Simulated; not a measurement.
# Ba3As3Na3, r2SCAN: a self-consistent calculation at fixed positions

Program: an electronic-structure code (development build), plane waves with its own PAW datasets. The cell is a known structure type with other elements put in, at an estimated volume. It was generated, and needn't be a real material.

## Input

Lengths are in Å, energies in eV and positions fractional. Keys for the starting density, mixing and convergence are left out.

```yaml
crystal:
  lattice:
    - [3.995373, 6.920187, 0.0]
    - [-3.995373, 6.920187, 0.0]
    - [0.0, 0.0, 4.705885]
  atoms:
    - { symbol: Ba, position: [0.58525, 0.41475, 0.5] }
    - { symbol: Ba, position: [0.41475, 0.0, 0.5] }
    - { symbol: Ba, position: [0.0, 0.58525, 0.5] }
    - { symbol: As, position: [0.33333, 0.33334, 0.0] }
    - { symbol: As, position: [0.66667, 0.66666, 0.0] }
    - { symbol: Na, position: [0.238, 0.762, 0.0] }
    - { symbol: Na, position: [0.762, 0.0, 0.0] }
    - { symbol: Na, position: [0.0, 0.238, 0.0] }
    - { symbol: As, position: [0.0, 0.0, 0.5] }
kpoints:
  mp_grid: { grid: [3, 3, 4], shift: [0.0, 0.0, 0.5] }
magnetization:
  spin_polarized: false
scf:
  occupations: { method: gaussian, width: 0.0958 }
  lower_state_search: "off"
hamiltonian:
  pseudopotentials: { kind: paw }
  xc: r2scan
basis:
  ecutwfc: 500
```

## Result

- Free energy: -36962.5743 eV per cell, -4106.9527 eV per atom (its zero depends on the PAW datasets)
- Energy extrapolated to zero smearing: -36962.5743 eV per cell
- Valence electrons: 102
- k-points at the start of the run: 6
- Spin: not polarised

Electrons near each atom are the smooth valence density's integral over a sphere (radii in Å: Ba 1.40, As 1.40, Na 1.40). The spheres may overlap, only waves up to 11 Å⁻¹ are summed, and the values aren't ionic charges.

| Atom | Electrons |
|---|---|
| Ba 1 | 7.37 |
| Ba 2 | 7.37 |
| Ba 3 | 7.37 |
| As 4 | 14.09 |
| As 5 | 14.09 |
| Na 6 | 8.32 |
| Na 7 | 8.32 |
| Na 8 | 8.32 |
| As 9 | 14.07 |

Long-wave Fourier components of the smooth valence density, as its integral over the cell times exp(-iG·r), in electrons:

| h k l | d, Å | Re | Im |
|---|---|---|---|
| 0 1 0 | 6.920 | 3.85 | 0.00 |
| 1 0 0 | 6.920 | 3.85 | 0.00 |
| 1 1 0 | 6.920 | 3.85 | 0.00 |
| 0 0 1 | 4.706 | 17.7 | 0.00 |
| 1 -1 0 | 3.995 | 23.5 | 3.71 |
| 1 2 0 | 3.995 | 23.5 | 3.71 |
| 2 1 0 | 3.995 | 23.5 | -3.71 |
| 0 1 1 | 3.891 | -11.7 | 0.00 |
| 0 1 -1 | 3.891 | -11.7 | 0.00 |
| 1 0 1 | 3.891 | -11.7 | 0.00 |
| 1 0 -1 | 3.891 | -11.7 | 0.00 |
| 1 1 1 | 3.891 | -11.7 | 0.00 |
| 1 1 -1 | 3.891 | -11.7 | 0.00 |
| 0 2 0 | 3.460 | 1.60 | 0.00 |

This state isn't known to be the ground state.
